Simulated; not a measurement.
# Li2Be2B2O6, PBEsol: a self-consistent calculation at fixed positions

Program: an electronic-structure code (development build), plane waves with its own PAW datasets. The cell is strained, with displaced atoms. It was generated, and needn't be a real material.

## Input

Lengths are in Å, energies in eV and positions fractional. Keys for the starting density, mixing and convergence are left out.

```yaml
crystal:
  lattice:
    - [4.451518, 0.087082, -0.040511]
    - [2.261922, 4.275563, 0.050427]
    - [1.732469, 1.667295, 5.590395]
  atoms:
    - { symbol: Li, position: [0.719204, 0.093267, 0.156219] }
    - { symbol: Li, position: [0.239494, 0.882014, 0.818735] }
    - { symbol: Be, position: [0.371162, 0.715205, 0.320962] }
    - { symbol: Be, position: [0.61871, 0.285744, 0.659761] }
    - { symbol: B, position: [0.07785, 0.383795, 0.273804] }
    - { symbol: B, position: [0.981903, 0.58192, 0.698651] }
    - { symbol: O, position: [0.092128, 0.679975, 0.223709] }
    - { symbol: O, position: [0.890575, 0.325881, 0.780178] }
    - { symbol: O, position: [0.305969, 0.114212, 0.279334] }
    - { symbol: O, position: [0.681697, 0.905063, 0.748217] }
    - { symbol: O, position: [0.267926, 0.567002, 0.694747] }
    - { symbol: O, position: [0.732391, 0.467656, 0.372313] }
kpoints:
  mp_grid: { grid: [5, 5, 3], shift: [0.0, 0.0, 0.0] }
magnetization:
  spin_polarized: false
scf:
  occupations: { method: fermi_dirac }
  lower_state_search: "off"
hamiltonian:
  pseudopotentials: { kind: paw }
  xc: pbesol
basis:
  ecutwfc: 420
```

## Result

- Free energy: -4268.8325 eV per cell, -355.7360 eV per atom (its zero depends on the PAW datasets)
- Energy extrapolated to zero smearing: -4268.8325 eV per cell
- Valence electrons: 52
- k-points at the start of the run: 38
- Spin: not polarised

Electrons near each atom are the smooth valence density's integral over a sphere (radii in Å: Li 1.40, Be 1.31, B 1.15, O 0.95). The spheres may overlap, only waves up to 11 Å⁻¹ are summed, and the values aren't ionic charges.

| Atom | Electrons |
|---|---|
| Li 1 | 3.77 |
| Li 2 | 3.67 |
| Be 3 | 4.07 |
| Be 4 | 4.75 |
| B 5 | 6.18 |
| B 6 | 5.53 |
| O 7 | 5.94 |
| O 8 | 5.93 |
| O 9 | 6.08 |
| O 10 | 5.79 |
| O 11 | 6.12 |
| O 12 | 6.02 |

Long-wave Fourier components of the smooth valence density, as its integral over the cell times exp(-iG·r), in electrons:

| h k l | d, Å | Re | Im |
|---|---|---|---|
| 0 0 1 | 5.578 | -4.80 | 1.51 |
| 0 1 0 | 4.042 | -5.86 | 0.62 |
| 1 0 0 | 3.868 | 4.73 | -0.27 |
| 0 1 1 | 3.860 | 3.41 | -0.13 |
| 1 1 1 | 3.816 | -1.19 | 4.93 |
| 1 1 0 | 3.683 | -2.21 | 0.53 |
| 1 0 1 | 3.369 | -2.72 | -0.86 |
| 1 0 -1 | 3.016 | 6.05 | -0.26 |
| 0 1 -1 | 2.891 | 7.30 | 0.96 |
| 1 1 2 | 2.796 | 17.9 | -3.74 |
| 0 0 2 | 2.789 | -24.2 | 2.59 |
| 0 1 2 | 2.699 | 3.92 | -2.22 |
| 1 1 -1 | 2.644 | 1.02 | -0.03 |
| 1 2 1 | 2.413 | 8.85 | -2.34 |

This state isn't known to be the ground state.
